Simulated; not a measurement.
# Al3Y3Ge2Ni, a composed functional: a self-consistent calculation at fixed positions

Program: an electronic-structure code (development build), plane waves with its own PAW datasets. The cell is strained, with displaced atoms. It was generated, and needn't be a real material.

## Input

Lengths are in Å, energies in eV and positions fractional. Keys for the starting density, mixing and convergence are left out.

```yaml
crystal:
  lattice:
    - [6.907848, -0.041907, 0.007922]
    - [-0.041907, 7.13922, 0.216286]
    - [0.004739, 0.129387, 4.239531]
  atoms:
    - { symbol: Al, position: [0.257275, 0.053975, 0.45648] }
    - { symbol: Al, position: [0.744856, 0.790239, 0.462409] }
    - { symbol: Al, position: [0.991816, 0.16786, 0.468233] }
    - { symbol: "Y", position: [0.585343, 0.021338, 0.014505] }
    - { symbol: "Y", position: [0.409339, 0.403954, 0.989306] }
    - { symbol: "Y", position: [0.989841, 0.610912, 0.026975] }
    - { symbol: Ge, position: [0.347333, 0.684048, 0.483637] }
    - { symbol: Ge, position: [0.667645, 0.299946, 0.510756] }
    - { symbol: Ni, position: [0.96427, 0.993538, 0.01623] }
kpoints:
  mp_grid: { grid: [3, 3, 4], shift: [0.0, 0.0, 0.5] }
magnetization:
  spin_polarized: false
scf:
  occupations: { method: cold, width: 0.0647 }
  lower_state_search: "off"
hamiltonian:
  pseudopotentials: { kind: paw }
  xc: { exchange: { pbe: 0.56, b88: 0.44 }, correlation: pbe }
basis:
  ecutwfc: 420
```

## Result

- Free energy: -27621.0338 eV per cell, -3069.0038 eV per atom (its zero depends on the PAW datasets)
- Energy extrapolated to zero smearing: -27621.0352 eV per cell
- Valence electrons: 88
- k-points at the start of the run: 18
- Spin: not polarised

Electrons near each atom are the smooth valence density's integral over a sphere (radii in Å: Al 1.40, Y 1.40, Ge 1.40, Ni 1.38). The spheres may overlap, only waves up to 11 Å⁻¹ are summed, and the values aren't ionic charges.

| Atom | Electrons |
|---|---|
| Al 1 | 2.25 |
| Al 2 | 2.02 |
| Al 3 | 2.45 |
| Y 4 | 9.07 |
| Y 5 | 8.93 |
| Y 6 | 8.82 |
| Ge 7 | 12.85 |
| Ge 8 | 13.02 |
| Ni 9 | 17.61 |

Long-wave Fourier components of the smooth valence density, as its integral over the cell times exp(-iG·r), in electrons:

| h k l | d, Å | Re | Im |
|---|---|---|---|
| 0 1 0 | 7.129 | 6.16 | -0.86 |
| 1 0 0 | 6.907 | -1.72 | 4.93 |
| 1 -1 0 | 4.991 | -0.67 | 2.04 |
| 1 1 0 | 4.931 | 28.2 | 18.8 |
| 0 0 1 | 4.234 | 10.2 | -4.39 |
| 0 1 1 | 3.741 | 19.8 | -1.03 |
| 1 0 1 | 3.614 | 19.5 | 0.65 |
| 1 0 -1 | 3.605 | 20.8 | 5.23 |
| 0 2 0 | 3.564 | 7.54 | -3.39 |
| 0 1 -1 | 3.547 | 14.6 | 2.69 |
| 2 0 0 | 3.454 | 14.7 | 8.15 |
| 1 -1 -1 | 3.295 | 20.0 | -0.42 |
| 1 1 1 | 3.284 | -12.1 | 16.9 |
| 1 -2 0 | 3.183 | 24.2 | 8.94 |

This state isn't known to be the ground state.
